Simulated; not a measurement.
# Cs2Er2Zn2Te6, r2SCAN: a self-consistent calculation at fixed positions

Program: an electronic-structure code (development build), plane waves with its own PAW datasets. The cell is strained, with displaced atoms. It was generated, and needn't be a real material.

## Input

Lengths are in Å, energies in eV and positions fractional. Keys for the starting density, mixing and convergence are left out.

```yaml
crystal:
  lattice:
    - [4.296335, 0.016463, 0.087293]
    - [2.116631, -8.150244, 0.039984]
    - [-0.230905, -0.005057, -11.256223]
  atoms:
    - { symbol: Cs, position: [0.751624, 0.512969, 0.754911] }
    - { symbol: Cs, position: [0.25764, 0.486958, 0.255161] }
    - { symbol: Er, position: [0.996139, 0.996889, 0.999107] }
    - { symbol: Er, position: [0.021853, 0.000863, 0.505183] }
    - { symbol: Zn, position: [0.466477, 0.083091, 0.750726] }
    - { symbol: Zn, position: [0.531364, 0.924152, 0.24464] }
    - { symbol: Te, position: [0.383288, 0.233663, 0.938752] }
    - { symbol: Te, position: [0.633693, 0.756885, 0.447777] }
    - { symbol: Te, position: [0.613196, 0.757958, 0.051689] }
    - { symbol: Te, position: [0.378976, 0.249494, 0.556096] }
    - { symbol: Te, position: [0.060195, 0.884224, 0.750665] }
    - { symbol: Te, position: [0.943573, 0.118549, 0.246602] }
kpoints:
  mp_grid: { grid: [4, 3, 2], shift: [0.0, 0.0, 0.5] }
magnetization:
  spin_polarized: false
scf:
  occupations: { method: fermi_dirac }
  lower_state_search: standard
hamiltonian:
  pseudopotentials: { kind: paw }
  xc: r2scan
basis:
  ecutwfc: 500
```

## Result

- Free energy: -84199.6873 eV per cell, -7016.6406 eV per atom (its zero depends on the PAW datasets)
- Energy extrapolated to zero smearing: -84199.3150 eV per cell
- Valence electrons: 182
- k-points at the start of the run: 12
- Spin: not polarised

Electrons near each atom are the smooth valence density's integral over a sphere (radii in Å: Cs 1.40, Er 1.40, Zn 1.40, Te 1.40). The spheres may overlap, only waves up to 11 Å⁻¹ are summed, and the values aren't ionic charges.

| Atom | Electrons |
|---|---|
| Cs 1 | 6.69 |
| Cs 2 | 6.69 |
| Er 3 | 20.03 |
| Er 4 | 19.99 |
| Zn 5 | 11.42 |
| Zn 6 | 11.31 |
| Te 7 | 14.30 |
| Te 8 | 14.24 |
| Te 9 | 14.28 |
| Te 10 | 14.26 |
| Te 11 | 14.30 |
| Te 12 | 14.29 |

Long-wave Fourier components of the smooth valence density, as its integral over the cell times exp(-iG·r), in electrons:

| h k l | d, Å | Re | Im |
|---|---|---|---|
| 0 0 1 | 11.249 | 0.66 | 2.03 |
| 0 1 0 | 8.158 | 70.4 | -0.31 |
| 0 1 1 | 6.606 | 11.7 | 1.57 |
| 0 1 -1 | 6.602 | -7.59 | -0.08 |
| 0 0 2 | 5.625 | 18.9 | -0.59 |
| 0 1 2 | 4.632 | 12.5 | 0.56 |
| 0 1 -2 | 4.629 | 11.7 | 3.88 |
| 1 0 0 | 4.160 | 2.71 | -1.87 |
| 1 1 0 | 4.144 | 2.63 | -1.43 |
| 0 2 0 | 4.079 | 9.37 | -0.31 |
| 1 0 -1 | 3.953 | -14.9 | 2.44 |
| 1 1 -1 | 3.939 | 16.1 | 0.97 |
| 1 0 1 | 3.852 | 12.9 | 2.40 |
| 1 1 1 | 3.840 | -14.9 | 1.13 |

This state isn't known to be the ground state.
